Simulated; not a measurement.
# BaTiC2O6, a composed functional: a self-consistent calculation at fixed positions

Program: an electronic-structure code (development build), plane waves with its own PAW datasets. The cell is a known structure type with other elements put in, then strained and with its atoms displaced. It was generated, and needn't be a real material.

## Input

Lengths are in Å, energies in eV and positions fractional. Keys for the starting density, mixing and convergence are left out.

```yaml
crystal:
  lattice:
    - [2.534541, 4.398819, -0.009126]
    - [-2.525718, 4.393725, -0.016098]
    - [-2.521074, 1.447032, 5.475873]
  atoms:
    - { symbol: Ba, position: [0.998463, 0.994776, 0.007678] }
    - { symbol: Ti, position: [0.508916, 0.997509, 0.495192] }
    - { symbol: C, position: [0.769754, 0.484359, 0.292223] }
    - { symbol: C, position: [0.222825, 0.528502, 0.715108] }
    - { symbol: O, position: [0.061573, 0.278234, 0.290759] }
    - { symbol: O, position: [0.666187, 0.761235, 0.283026] }
    - { symbol: O, position: [0.583425, 0.356465, 0.294333] }
    - { symbol: O, position: [0.931648, 0.713029, 0.722072] }
    - { symbol: O, position: [0.355732, 0.225359, 0.698652] }
    - { symbol: O, position: [0.453248, 0.651257, 0.7153] }
kpoints:
  mp_grid: { grid: [4, 5, 4], shift: [0.0, 0.5, 0.5] }
magnetization:
  spin_polarized: false
scf:
  occupations: { method: fermi_dirac }
  lower_state_search: "off"
hamiltonian:
  pseudopotentials: { kind: paw }
  xc: { exchange: { pbe: 0.27, b88: 0.73 }, correlation: pbe }
basis:
  ecutwfc: 420
```

## Result

- Free energy: -12385.9850 eV per cell, -1238.5985 eV per atom (its zero depends on the PAW datasets)
- Energy extrapolated to zero smearing: -12385.9193 eV per cell
- Valence electrons: 66
- k-points at the start of the run: 40
- Spin: not polarised

Electrons near each atom are the smooth valence density's integral over a sphere (radii in Å: Ba 1.40, Ti 1.40, C 1.06, O 0.95). The spheres may overlap, only waves up to 11 Å⁻¹ are summed, and the values aren't ionic charges.

| Atom | Electrons |
|---|---|
| Ba 1 | 7.34 |
| Ti 2 | 11.92 |
| C 3 | 5.91 |
| C 4 | 4.90 |
| O 5 | 5.96 |
| O 6 | 6.13 |
| O 7 | 5.89 |
| O 8 | 5.96 |
| O 9 | 5.86 |
| O 10 | 5.72 |

Long-wave Fourier components of the smooth valence density, as its integral over the cell times exp(-iG·r), in electrons:

| h k l | d, Å | Re | Im |
|---|---|---|---|
| 0 0 1 | 5.484 | -12.6 | -0.50 |
| 1 1 0 | 4.253 | -9.71 | -0.65 |
| 1 0 0 | 4.241 | -8.51 | 2.18 |
| 0 1 1 | 4.229 | -9.42 | 0.87 |
| 0 1 0 | 3.876 | 1.41 | 0.58 |
| 1 0 -1 | 3.873 | 2.17 | 0.47 |
| 1 1 1 | 3.868 | 2.23 | -0.50 |
| 1 1 -1 | 3.012 | 22.8 | 0.75 |
| 1 0 1 | 3.001 | 23.1 | -1.16 |
| 0 1 2 | 2.991 | 22.5 | -1.84 |
| 0 0 2 | 2.742 | -15.8 | 0.56 |
| 0 1 -1 | 2.638 | 4.96 | 0.97 |
| 1 0 -2 | 2.633 | 4.46 | -1.52 |
| 1 1 2 | 2.627 | 4.87 | 1.76 |

This state isn't known to be the ground state.
